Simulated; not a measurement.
# NdSn3, PBE: a self-consistent calculation at fixed positions

Program: an electronic-structure code (development build), plane waves with its own PAW datasets. The cell matches entry 1523883 of the Crystallography Open Database, at 1.020 times its volume per atom.

## Input

Lengths are in Å, energies in eV and positions fractional. Keys for the starting density, mixing and convergence are left out.

```yaml
crystal:
  lattice:
    - [4.736564, 0.0, 0.0]
    - [0.0, 4.736564, 0.0]
    - [0.0, 0.0, 4.736564]
  atoms:
    - { symbol: Nd, position: [0.0, 0.0, 0.0] }
    - { symbol: Sn, position: [0.0, 0.5, 0.5] }
    - { symbol: Sn, position: [0.5, 0.0, 0.5] }
    - { symbol: Sn, position: [0.5, 0.5, 0.0] }
kpoints:
  mp_grid: { grid: [4, 4, 4], shift: [0.0, 0.0, 0.0] }
magnetization:
  spin_polarized: false
scf:
  occupations: { method: fermi_dirac }
  lower_state_search: "off"
hamiltonian:
  pseudopotentials: { kind: paw }
  xc: pbe
basis:
  ecutwfc: 420
```

## Result

- Free energy: -25404.4023 eV per cell, -6351.1006 eV per atom (its zero depends on the PAW datasets)
- Energy extrapolated to zero smearing: -25404.1450 eV per cell
- Valence electrons: 56
- k-points at the start of the run: 10
- Spin: not polarised

Electrons near each atom are the smooth valence density's integral over a sphere (radii in Å: Nd 1.40, Sn 1.40). The spheres may overlap, only waves up to 11 Å⁻¹ are summed, and the values aren't ionic charges.

| Atom | Electrons |
|---|---|
| Nd 1 | 11.57 |
| Sn 2 | 12.21 |
| Sn 3 | 12.21 |
| Sn 4 | 12.21 |

Long-wave Fourier components of the smooth valence density, as its integral over the cell times exp(-iG·r), in electrons:

| h k l | d, Å | Re | Im |
|---|---|---|---|
| 0 0 1 | 4.737 | -0.97 | 0.00 |
| 0 1 0 | 4.737 | -0.97 | 0.00 |
| 1 0 0 | 4.737 | -0.97 | 0.00 |
| 0 1 1 | 3.349 | -1.54 | 0.00 |
| 0 1 -1 | 3.349 | -1.54 | 0.00 |
| 1 0 1 | 3.349 | -1.54 | 0.00 |
| 1 0 -1 | 3.349 | -1.54 | 0.00 |
| 1 1 0 | 3.349 | -1.54 | 0.00 |
| 1 -1 0 | 3.349 | -1.54 | 0.00 |
| 1 1 1 | 2.735 | 28.1 | 0.00 |
| 1 1 -1 | 2.735 | 28.1 | 0.00 |
| 1 -1 1 | 2.735 | 28.1 | 0.00 |
| 1 -1 -1 | 2.735 | 28.1 | 0.00 |
| 0 0 2 | 2.368 | 23.8 | 0.00 |

This state isn't known to be the ground state.
